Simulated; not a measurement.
# FeBe8O9, LDA: a self-consistent calculation at fixed positions

Program: an electronic-structure code (development build), plane waves with its own PAW datasets. The cell is a slab in vacuum. It was generated, and needn't be a real material.

## Input

Lengths are in Å, energies in eV and positions fractional. Keys for the starting density, mixing and convergence are left out.

```yaml
crystal:
  lattice:
    - [8.0181738, 0.0, 0.0]
    - [-4.0090869, 6.94394221, 0.0]
    - [0.0, 0.0, 12.0]
  atoms:
    - { symbol: Fe, position: [0.0, 0.0, 0.5], spin: 4.0 }
    - { symbol: Be, position: [0.0, 0.333333333, 0.5] }
    - { symbol: Be, position: [0.0, 0.666666667, 0.5] }
    - { symbol: Be, position: [0.333333333, 0.0, 0.5] }
    - { symbol: Be, position: [0.333333333, 0.333333333, 0.5] }
    - { symbol: Be, position: [0.333333333, 0.666666667, 0.5] }
    - { symbol: Be, position: [0.666666667, 0.0, 0.5] }
    - { symbol: Be, position: [0.666666667, 0.333333333, 0.5] }
    - { symbol: Be, position: [0.666666667, 0.666666667, 0.5] }
    - { symbol: O, position: [0.115911647, 0.231823294, 0.5] }
    - { symbol: O, position: [0.111111111, 0.555555556, 0.5] }
    - { symbol: O, position: [0.115911647, 0.884088353, 0.5] }
    - { symbol: O, position: [0.444444444, 0.222222222, 0.5] }
    - { symbol: O, position: [0.444444444, 0.555555556, 0.5] }
    - { symbol: O, position: [0.444444444, 0.888888889, 0.5] }
    - { symbol: O, position: [0.777777778, 0.222222222, 0.5] }
    - { symbol: O, position: [0.777777778, 0.555555556, 0.5] }
    - { symbol: O, position: [0.768176706, 0.884088353, 0.5] }
kpoints:
  mp_grid: { grid: [3, 3, 1], shift: [0.0, 0.0, 0.0] }
magnetization:
  spin_polarized: true
scf:
  occupations: { method: fermi_dirac, width: 0.0117 }
hamiltonian:
  pseudopotentials: { kind: paw }
  xc: lda
basis:
  ecutwfc: 420
```

## Result

- Free energy: -10140.6775 eV per cell, -563.3710 eV per atom (its zero depends on the PAW datasets)
- Energy extrapolated to zero smearing: -10140.6775 eV per cell
- Valence electrons: 86
- k-points at the start of the run: 3
- Spin: collinear
- Total spin moment of the cell: about 4.0 μB

Electrons near each atom are the smooth valence density's integral over a sphere (radii in Å: Fe 1.40, Be 1.31, O 0.95). The spheres may overlap, only waves up to 11 Å⁻¹ are summed, and the values aren't ionic charges. The spin moments are the program's own, from other spheres that don't overlap.

| Atom | Electrons | Spin moment, μB |
|---|---|---|
| Fe 1 | 18.71 | 2.66 |
| Be 2 | 4.86 | 0.01 |
| Be 3 | 4.86 | 0.01 |
| Be 4 | 4.86 | 0.01 |
| Be 5 | 4.86 | 0.01 |
| Be 6 | 4.71 | 0.00 |
| Be 7 | 4.86 | 0.01 |
| Be 8 | 4.70 | 0.00 |
| Be 9 | 4.86 | 0.01 |
| O 10 | 6.06 | 0.13 |
| O 11 | 5.90 | 0.01 |
| O 12 | 6.06 | 0.13 |
| O 13 | 5.90 | 0.00 |
| O 14 | 5.90 | 0.01 |
| O 15 | 5.90 | 0.01 |
| O 16 | 5.90 | 0.00 |
| O 17 | 5.90 | 0.00 |
| O 18 | 6.06 | 0.13 |

Long-wave Fourier components of the smooth valence density, as its integral over the cell times exp(-iG·r), in electrons:

| h k l | d, Å | Re | Im |
|---|---|---|---|
| 0 0 1 | 12.000 | -83.5 | 0.00 |
| 1 0 0 | 6.944 | 12.7 | -0.23 |
| 1 -1 0 | 6.944 | 12.7 | 0.23 |
| 0 1 0 | 6.944 | 12.7 | 0.23 |
| 0 1 1 | 6.010 | -12.5 | -0.22 |
| 0 1 -1 | 6.010 | -12.5 | -0.22 |
| 1 0 1 | 6.010 | -12.5 | 0.22 |
| 1 0 -1 | 6.010 | -12.5 | 0.22 |
| 1 -1 1 | 6.010 | -12.5 | -0.22 |
| 1 -1 -1 | 6.010 | -12.5 | -0.22 |
| 0 0 2 | 6.000 | 76.5 | 0.00 |
| 1 0 2 | 4.540 | 11.8 | -0.21 |
| 1 0 -2 | 4.540 | 11.8 | -0.21 |
| 1 -1 2 | 4.540 | 11.8 | 0.21 |

This state isn't known to be the ground state.
